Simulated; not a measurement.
# O12Ge4Cu4, PBE +U: a self-consistent calculation at fixed positions

Program: an electronic-structure code (development build), plane waves with its own PAW datasets. The cell matches entry 1528527 of the Crystallography Open Database, at 1.002 times its volume per atom.

## Input

Lengths are in Å, energies in eV and positions fractional. Keys for the starting density, mixing and convergence are left out.

```yaml
crystal:
  lattice:
    - [4.80278139, 8.50492538, 0.0]
    - [0.0, 8.50492538, 2.93169781]
    - [4.80278139, 0.0, 2.93169781]
  atoms:
    - { symbol: O, position: [0.23, 0.923, 0.577] }
    - { symbol: O, position: [0.73, 0.423, 0.077] }
    - { symbol: O, position: [0.173, 0.48, 0.02] }
    - { symbol: O, position: [0.673, 0.98, 0.52] }
    - { symbol: O, position: [0.151, 0.849, 0.151] }
    - { symbol: O, position: [0.651, 0.349, 0.651] }
    - { symbol: O, position: [0.099, 0.401, 0.599] }
    - { symbol: O, position: [0.599, 0.901, 0.099] }
    - { symbol: Ge, position: [0.29, 0.71, 0.79] }
    - { symbol: Ge, position: [0.79, 0.21, 0.29] }
    - { symbol: Ge, position: [0.46, 0.04, 0.46] }
    - { symbol: Ge, position: [0.96, 0.54, 0.96] }
    - { symbol: Cu, position: [0.375, 0.875, 0.125], spin: 1.0 }
    - { symbol: Cu, position: [0.875, 0.375, 0.625], spin: 1.0 }
    - { symbol: Cu, position: [0.125, 0.625, 0.375], spin: 1.0 }
    - { symbol: Cu, position: [0.625, 0.125, 0.875], spin: 1.0 }
    - { symbol: O, position: [0.077, 0.77, 0.73] }
    - { symbol: O, position: [0.577, 0.27, 0.23] }
    - { symbol: O, position: [0.02, 0.327, 0.173] }
    - { symbol: O, position: [0.52, 0.827, 0.673] }
kpoints:
  mp_grid: { grid: [4, 4, 4], shift: [0.5, 0.0, 0.5] }
magnetization:
  spin_polarized: true
scf:
  occupations: { method: cold, width: 0.2926 }
hamiltonian:
  pseudopotentials: { kind: paw }
  xc: pbe
  hubbard:
    projectors: all-electron-ortho-atomic
    sites: [{ species: Cu, l: d, u_eff: 6.14 }]
basis:
  ecutwfc: 420
```

## Result

- Free energy: -50470.5125 eV per cell, -2523.5256 eV per atom (its zero depends on the PAW datasets)
- Energy extrapolated to zero smearing: -50470.5414 eV per cell
- Valence electrons: 204
- k-points at the start of the run: 15
- Spin: collinear

Electrons near each atom are the smooth valence density's integral over a sphere (radii in Å: O 0.95, Ge 1.40, Cu 1.40). The spheres may overlap, only waves up to 11 Å⁻¹ are summed, and the values aren't ionic charges. The spin moments are the program's own, from other spheres that don't overlap.

| Atom | Electrons | Spin moment, μB |
|---|---|---|
| O 1 | 5.53 | 0.39 |
| O 2 | 5.53 | 0.39 |
| O 3 | 5.53 | 0.39 |
| O 4 | 5.53 | 0.39 |
| O 5 | 5.72 | -0.01 |
| O 6 | 5.72 | -0.01 |
| O 7 | 5.72 | -0.01 |
| O 8 | 5.72 | -0.01 |
| Ge 9 | 14.18 | -0.01 |
| Ge 10 | 14.18 | -0.01 |
| Ge 11 | 14.18 | -0.01 |
| Ge 12 | 14.18 | -0.01 |
| Cu 13 | 18.24 | 0.21 |
| Cu 14 | 18.24 | 0.21 |
| Cu 15 | 18.24 | 0.21 |
| Cu 16 | 18.24 | 0.21 |
| O 17 | 5.53 | 0.39 |
| O 18 | 5.53 | 0.39 |
| O 19 | 5.53 | 0.39 |
| O 20 | 5.53 | 0.39 |

Long-wave Fourier components of the smooth valence density, as its integral over the cell times exp(-iG·r), in electrons:

| h k l | d, Å | Re | Im |
|---|---|---|---|
| 1 0 1 | 4.803 | -18.7 | 0.00 |
| 2 2 0 | 4.253 | -15.0 | 0.00 |
| 0 1 -1 | 4.182 | 0.00 | 18.1 |
| 2 1 1 | 4.182 | 0.00 | -18.1 |
| 1 2 -1 | 3.184 | 83.4 | 0.00 |
| 3 2 1 | 3.184 | 83.4 | 0.00 |
| 0 1 1 | 2.932 | 3.33 | 0.00 |
| 1 -1 0 | 2.502 | -99.2 | 0.00 |
| 1 1 2 | 2.502 | -99.2 | 0.00 |
| 2 3 -1 | 2.441 | 0.00 | 57.8 |
| 4 3 1 | 2.441 | 0.00 | -57.8 |
| 2 1 -1 | 2.414 | -60.6 | 0.00 |
| 2 3 1 | 2.414 | -60.6 | 0.00 |
| 2 0 2 | 2.401 | 35.9 | 0.00 |

This state isn't known to be the ground state.
